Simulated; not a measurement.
# SrO, a composed functional: a self-consistent calculation at fixed positions

Program: an electronic-structure code (development build), plane waves with its own PAW datasets. The cell is a known structure type with other elements put in, at an estimated volume, with no exact symmetry. It was generated, and needn't be a real material.

## Input

Lengths are in Å, energies in eV and positions fractional. Keys for the starting density, mixing and convergence are left out.

```yaml
crystal:
  lattice:
    - [-0.00976288, 2.58307113, 2.56827844]
    - [2.58827562, -0.02469849, 2.58321405]
    - [2.60286684, 2.61259697, -0.03928971]
  atoms:
    - { symbol: Sr, position: [0.89684, 0.060171, 0.037707] }
    - { symbol: O, position: [0.522152, 0.418978, 0.460072] }
kpoints:
  mp_grid: { grid: [6, 6, 6], shift: [0.5, 0.0, 0.5] }
magnetization:
  spin_polarized: false
scf:
  occupations: { method: gaussian, width: 0.0179 }
  lower_state_search: "off"
hamiltonian:
  pseudopotentials: { kind: paw }
  xc: { exchange: slater, correlation: pbe }
basis:
  ecutwfc: 420
```

## Result

- Free energy: -3951.1756 eV per cell, -1975.5878 eV per atom (its zero depends on the PAW datasets)
- Energy extrapolated to zero smearing: -3951.1756 eV per cell
- Valence electrons: 16
- k-points at the start of the run: 108
- Spin: not polarised

Electrons near each atom are the smooth valence density's integral over a sphere (radii in Å: Sr 1.40, O 0.95). The spheres may overlap, only waves up to 11 Å⁻¹ are summed, and the values aren't ionic charges.

| Atom | Electrons |
|---|---|
| Sr 1 | 8.35 |
| O 2 | 5.60 |

Long-wave Fourier components of the smooth valence density, as its integral over the cell times exp(-iG·r), in electrons:

| h k l | d, Å | Re | Im |
|---|---|---|---|
| 0 0 1 | 3.037 | 0.17 | -2.23 |
| 0 1 0 | 3.014 | 0.41 | -3.95 |
| 1 0 0 | 2.991 | -0.76 | 3.43 |
| 1 1 1 | 2.976 | 0.96 | -2.45 |
| 1 0 1 | 2.610 | 7.65 | 2.01 |
| 0 1 1 | 2.600 | 6.10 | 0.65 |
| 1 1 0 | 2.595 | 7.52 | 2.50 |
| 0 1 -1 | 1.860 | 4.39 | 0.41 |
| 1 0 -1 | 1.845 | 3.54 | 0.38 |
| 1 1 2 | 1.844 | 3.41 | 1.64 |
| 1 -1 0 | 1.841 | 2.99 | -0.05 |
| 1 2 1 | 1.828 | 2.72 | 1.74 |
| 2 1 1 | 1.821 | 3.61 | 2.27 |
| 1 0 2 | 1.584 | -0.80 | -0.49 |

This state isn't known to be the ground state.
